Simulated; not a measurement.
# Hg2O2S2, a composed functional: a self-consistent calculation at fixed positions

Program: an electronic-structure code (development build), plane waves with its own PAW datasets. The cell is a known structure type with other elements put in, at an estimated volume. It was generated, and needn't be a real material.

## Input

Lengths are in Å, energies in eV and positions fractional. Keys for the starting density, mixing and convergence are left out.

```yaml
crystal:
  lattice:
    - [3.956288, 0.0, 0.0]
    - [0.0, 3.956288, 0.0]
    - [0.0, 0.0, 6.88239]
  atoms:
    - { symbol: Hg, position: [0.0, 0.5, 0.2] }
    - { symbol: Hg, position: [0.5, 0.0, 0.8] }
    - { symbol: O, position: [0.0, 0.0, 0.0] }
    - { symbol: O, position: [0.5, 0.5, 0.0] }
    - { symbol: S, position: [0.0, 0.5, 0.638] }
    - { symbol: S, position: [0.5, 0.0, 0.362] }
kpoints:
  mp_grid: { grid: [5, 5, 3], shift: [0.5, 0.5, 0.5] }
magnetization:
  spin_polarized: false
scf:
  occupations: { method: fermi_dirac }
  lower_state_search: "off"
hamiltonian:
  pseudopotentials: { kind: paw }
  xc: { exchange: r2scan, correlation: pbesol }
basis:
  ecutwfc: 500
```

## Result

- Free energy: -30631.4280 eV per cell, -5105.2380 eV per atom (its zero depends on the PAW datasets)
- Energy extrapolated to zero smearing: -30631.2525 eV per cell
- Valence electrons: 64
- k-points at the start of the run: 12
- Spin: not polarised

Electrons near each atom are the smooth valence density's integral over a sphere (radii in Å: Hg 1.40, O 0.95, S 1.32). The spheres may overlap, only waves up to 11 Å⁻¹ are summed, and the values aren't ionic charges.

| Atom | Electrons |
|---|---|
| Hg 1 | 18.31 |
| Hg 2 | 18.31 |
| O 3 | 5.42 |
| O 4 | 5.42 |
| S 5 | 4.90 |
| S 6 | 4.90 |

Long-wave Fourier components of the smooth valence density, as its integral over the cell times exp(-iG·r), in electrons:

| h k l | d, Å | Re | Im |
|---|---|---|---|
| 0 0 1 | 6.882 | 16.0 | 0.00 |
| 0 0 2 | 3.441 | -13.7 | 0.00 |
| 0 1 1 | 3.430 | 0.00 | 21.4 |
| 0 1 -1 | 3.430 | 0.00 | -21.4 |
| 1 0 1 | 3.430 | 0.00 | -21.4 |
| 1 0 -1 | 3.430 | 0.00 | 21.4 |
| 1 1 0 | 2.797 | -19.4 | 0.00 |
| 1 -1 0 | 2.797 | -19.4 | 0.00 |
| 0 1 2 | 2.596 | 0.00 | 16.5 |
| 0 1 -2 | 2.596 | 0.00 | -16.5 |
| 1 0 2 | 2.596 | 0.00 | -16.5 |
| 1 0 -2 | 2.596 | 0.00 | 16.5 |
| 1 1 1 | 2.592 | 3.56 | 0.00 |
| 1 1 -1 | 2.592 | 3.56 | 0.00 |

This state isn't known to be the ground state.
